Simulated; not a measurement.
# Ba4P8Zn7, r2SCAN: a self-consistent calculation at fixed positions

Program: an electronic-structure code (development build), plane waves with its own PAW datasets. The cell is a crystal's, with a point defect. It was generated, and needn't be a real material. It carries a charge of -1 e.

## Input

Lengths are in Å, energies in eV and positions fractional. Keys for the starting density, mixing and convergence are left out.

```yaml
crystal:
  lattice:
    - [-2.006415, 2.018317, 6.593077]
    - [8.029821, 0.002101, 0.000625]
    - [0.002101, 8.041986, 0.010143]
  atoms:
    - { symbol: Ba, position: [0.983177, 0.986164, 0.009135] }
    - { symbol: Ba, position: [0.990481, 0.486326, 0.974967] }
    - { symbol: Ba, position: [0.004763, 0.039067, 0.508486] }
    - { symbol: Ba, position: [0.005352, 0.476231, 0.47525] }
    - { symbol: P, position: [0.711641, 0.172399, 0.345923] }
    - { symbol: P, position: [0.725622, 0.684907, 0.321462] }
    - { symbol: P, position: [0.731425, 0.228446, 0.819651] }
    - { symbol: P, position: [0.744267, 0.717234, 0.773061] }
    - { symbol: P, position: [0.305059, 0.331745, 0.177204] }
    - { symbol: P, position: [0.271965, 0.809449, 0.181638] }
    - { symbol: P, position: [0.26303, 0.340208, 0.693238] }
    - { symbol: P, position: [0.283378, 0.835485, 0.661908] }
    - { symbol: Zn, position: [0.496978, 0.124258, 0.627442] }
    - { symbol: Zn, position: [0.513307, 0.137973, 0.121361] }
    - { symbol: Zn, position: [0.491825, 0.620817, 0.131297] }
    - { symbol: Zn, position: [0.477299, 0.382855, 0.88329] }
    - { symbol: Zn, position: [0.492275, 0.891354, 0.864895] }
    - { symbol: Zn, position: [0.498519, 0.357179, 0.392715] }
    - { symbol: Zn, position: [0.474377, 0.845038, 0.402316] }
kpoints:
  mp_grid: { grid: [3, 3, 3], shift: [0.0, 0.5, 0.5] }
magnetization:
  spin_polarized: false
scf:
  occupations: { method: fermi_dirac }
  lower_state_search: "off"
hamiltonian:
  pseudopotentials: { kind: paw }
  xc: r2scan
total_charge: -1
basis:
  ecutwfc: 500
```

## Result

- Free energy: -53214.5689 eV per cell, -2800.7668 eV per atom (its zero depends on the PAW datasets)
- Energy extrapolated to zero smearing: -53214.4936 eV per cell
- Valence electrons: 165
- k-points at the start of the run: 14
- Spin: not polarised

Electrons near each atom are the smooth valence density's integral over a sphere (radii in Å: Ba 1.40, P 1.39, Zn 1.40). The spheres may overlap, only waves up to 11 Å⁻¹ are summed, and the values aren't ionic charges.

| Atom | Electrons |
|---|---|
| Ba 1 | 7.37 |
| Ba 2 | 7.41 |
| Ba 3 | 7.40 |
| Ba 4 | 7.41 |
| P 5 | 4.71 |
| P 6 | 4.47 |
| P 7 | 4.64 |
| P 8 | 4.34 |
| P 9 | 4.78 |
| P 10 | 4.53 |
| P 11 | 4.55 |
| P 12 | 4.71 |
| Zn 13 | 11.50 |
| Zn 14 | 11.31 |
| Zn 15 | 11.39 |
| Zn 16 | 11.42 |
| Zn 17 | 11.26 |
| Zn 18 | 11.38 |
| Zn 19 | 11.53 |

Long-wave Fourier components of the smooth valence density, as the integral over the cell of the density times exp(-iG·r), in electrons:

| h k l | d, Å | Re | Im |
|---|---|---|---|
| 0 0 1 | 7.687 | 3.67 | -4.69 |
| 0 1 0 | 7.682 | 5.91 | -11.3 |
| 1 0 0 | 6.591 | -51.3 | -2.77 |
| 1 0 1 | 5.940 | -5.11 | 7.22 |
| 1 -1 0 | 5.927 | -8.19 | -4.78 |
| 0 1 1 | 5.684 | -0.90 | 11.9 |
| 1 -1 1 | 5.220 | 10.5 | -3.51 |
| 0 1 -1 | 5.214 | -11.5 | -3.42 |
| 1 1 0 | 4.408 | -4.63 | 7.34 |
| 1 0 -1 | 4.404 | -4.98 | -5.47 |
| 1 1 1 | 4.308 | 1.79 | -7.82 |
| 1 -1 -1 | 4.300 | 2.20 | 7.91 |
| 1 0 2 | 3.849 | 3.89 | -6.30 |
| 0 0 2 | 3.843 | 9.29 | 9.56 |

This state isn't known to be the ground state.
